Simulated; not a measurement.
# S2Pt3Cs, PBE: a self-consistent calculation at fixed positions

Program: an electronic-structure code (development build), plane waves with its own PAW datasets. The cell is a known structure type with other elements put in, then strained and with its atoms displaced. It was generated, and needn't be a real material.

## Input

Lengths are in Å, energies in eV and positions fractional. Keys for the starting density, mixing and convergence are left out.

```yaml
crystal:
  lattice:
    - [5.946188, -0.037468, -0.004386]
    - [-3.005542, 5.277977, -0.004351]
    - [-0.003599, -0.0062, 4.889331]
  atoms:
    - { symbol: S, position: [0.669906, 0.343787, 0.315056] }
    - { symbol: S, position: [0.345462, 0.647395, 0.701339] }
    - { symbol: Pt, position: [0.497543, 0.009269, 0.026778] }
    - { symbol: Pt, position: [0.967058, 0.47874, 0.002637] }
    - { symbol: Pt, position: [0.489811, 0.476584, 0.002839] }
    - { symbol: Cs, position: [0.025838, 0.044283, 0.521517] }
kpoints:
  mp_grid: { grid: [4, 4, 4], shift: [0.0, 0.0, 0.0] }
magnetization:
  spin_polarized: false
scf:
  occupations: { method: fermi_dirac, width: 0.025 }
  lower_state_search: "off"
hamiltonian:
  pseudopotentials: { kind: paw }
  xc: pbe
basis:
  ecutwfc: 420
```

## Result

- Free energy: -45045.2227 eV per cell, -7507.5371 eV per atom (its zero depends on the PAW datasets)
- Energy extrapolated to zero smearing: -45045.2159 eV per cell
- Valence electrons: 75
- k-points at the start of the run: 36
- Spin: not polarised

Electrons near each atom are the smooth valence density's integral over a sphere (radii in Å: S 1.32, Pt 1.40, Cs 1.40). The spheres may overlap, only waves up to 11 Å⁻¹ are summed, and the values aren't ionic charges.

| Atom | Electrons |
|---|---|
| S 1 | 5.83 |
| S 2 | 5.50 |
| Pt 3 | 16.91 |
| Pt 4 | 17.01 |
| Pt 5 | 17.11 |
| Cs 6 | 6.70 |

Long-wave Fourier components of the smooth valence density, as its integral over the cell times exp(-iG·r), in electrons:

| h k l | d, Å | Re | Im |
|---|---|---|---|
| 0 1 0 | 5.259 | -14.3 | -6.92 |
| 1 -1 0 | 5.204 | -12.6 | -2.48 |
| 1 0 0 | 5.149 | -14.1 | 1.14 |
| 0 0 1 | 4.889 | 35.1 | -2.01 |
| 0 1 -1 | 3.585 | -9.90 | -1.51 |
| 0 1 1 | 3.576 | -19.8 | -4.22 |
| 1 -1 -1 | 3.563 | -9.39 | -6.12 |
| 1 -1 1 | 3.563 | -21.0 | -0.14 |
| 1 0 -1 | 3.550 | -20.3 | -0.36 |
| 1 0 1 | 3.541 | -9.91 | 4.20 |
| 1 -2 0 | 3.037 | -2.79 | 1.00 |
| 1 1 0 | 3.004 | -2.73 | -2.26 |
| 2 -1 0 | 2.973 | -2.59 | -2.60 |
| 0 2 0 | 2.630 | 28.1 | 2.89 |

This state isn't known to be the ground state.
